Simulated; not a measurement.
# Ba2CuWO6, revPBE: a self-consistent calculation at fixed positions

Program: an electronic-structure code (development build), plane waves with its own PAW datasets. The cell is strained, with displaced atoms. It was generated, and needn't be a real material.

## Input

Lengths are in Å, energies in eV and positions fractional. Keys for the starting density, mixing and convergence are left out.

```yaml
crystal:
  lattice:
    - [-0.002935, 5.48071, 0.003555]
    - [5.486271, -0.002935, 0.007766]
    - [2.735641, 2.736129, -4.254061]
  atoms:
    - { symbol: Ba, position: [0.757156, 0.24407, 0.502778] }
    - { symbol: Ba, position: [0.245925, 0.742317, 0.514882] }
    - { symbol: Cu, position: [0.987136, 0.99303, 0.006805] }
    - { symbol: W, position: [0.493871, 0.502165, 0.9974] }
    - { symbol: O, position: [0.248793, 0.276974, 0.993613] }
    - { symbol: O, position: [0.269205, 0.75474, 0.987784] }
    - { symbol: O, position: [0.759059, 0.723872, 0.014554] }
    - { symbol: O, position: [0.726027, 0.231994, 0.016702] }
    - { symbol: O, position: [0.277382, 0.292536, 0.42468] }
    - { symbol: O, position: [0.727815, 0.717655, 0.552013] }
kpoints:
  mp_grid: { grid: [4, 4, 4], shift: [0.5, 0.5, 0.5] }
magnetization:
  spin_polarized: false
scf:
  occupations: { method: fermi_dirac }
  lower_state_search: "off"
hamiltonian:
  pseudopotentials: { kind: paw }
  xc: revpbe
basis:
  ecutwfc: 420
```

## Result

- Free energy: -32354.0766 eV per cell, -3235.4077 eV per atom (its zero depends on the PAW datasets)
- Energy extrapolated to zero smearing: -32354.0464 eV per cell
- Valence electrons: 89
- k-points at the start of the run: 32
- Spin: not polarised

Electrons near each atom are the smooth valence density's integral over a sphere (radii in Å: Ba 1.40, Cu 1.40, W 1.40, O 0.95). The spheres may overlap, only waves up to 11 Å⁻¹ are summed, and the values aren't ionic charges.

| Atom | Electrons |
|---|---|
| Ba 1 | 7.46 |
| Ba 2 | 7.46 |
| Cu 3 | 18.93 |
| W 4 | 14.03 |
| O 5 | 5.80 |
| O 6 | 5.80 |
| O 7 | 5.76 |
| O 8 | 5.75 |
| O 9 | 5.83 |
| O 10 | 5.78 |

Long-wave Fourier components of the smooth valence density, as its integral over the cell times exp(-iG·r), in electrons:

| h k l | d, Å | Re | Im |
|---|---|---|---|
| 0 1 0 | 4.619 | 2.91 | 0.99 |
| 1 0 0 | 4.612 | 4.13 | 1.00 |
| 0 1 1 | 4.607 | 3.07 | -0.07 |
| 1 0 1 | 4.607 | 4.54 | -0.09 |
| 0 0 1 | 4.260 | 26.0 | -1.04 |
| 1 -1 0 | 3.880 | 24.8 | 1.81 |
| 1 1 1 | 3.875 | 24.9 | 3.14 |
| 1 1 0 | 2.871 | 18.9 | 3.27 |
| 1 -1 1 | 2.870 | 19.1 | -1.03 |
| 1 -1 -1 | 2.867 | 18.8 | 2.02 |
| 1 1 2 | 2.862 | 19.1 | 0.62 |
| 0 2 1 | 2.743 | 18.0 | 0.47 |
| 2 0 1 | 2.740 | 17.7 | 2.69 |
| 0 1 -1 | 2.525 | 11.8 | 0.85 |

This state isn't known to be the ground state.
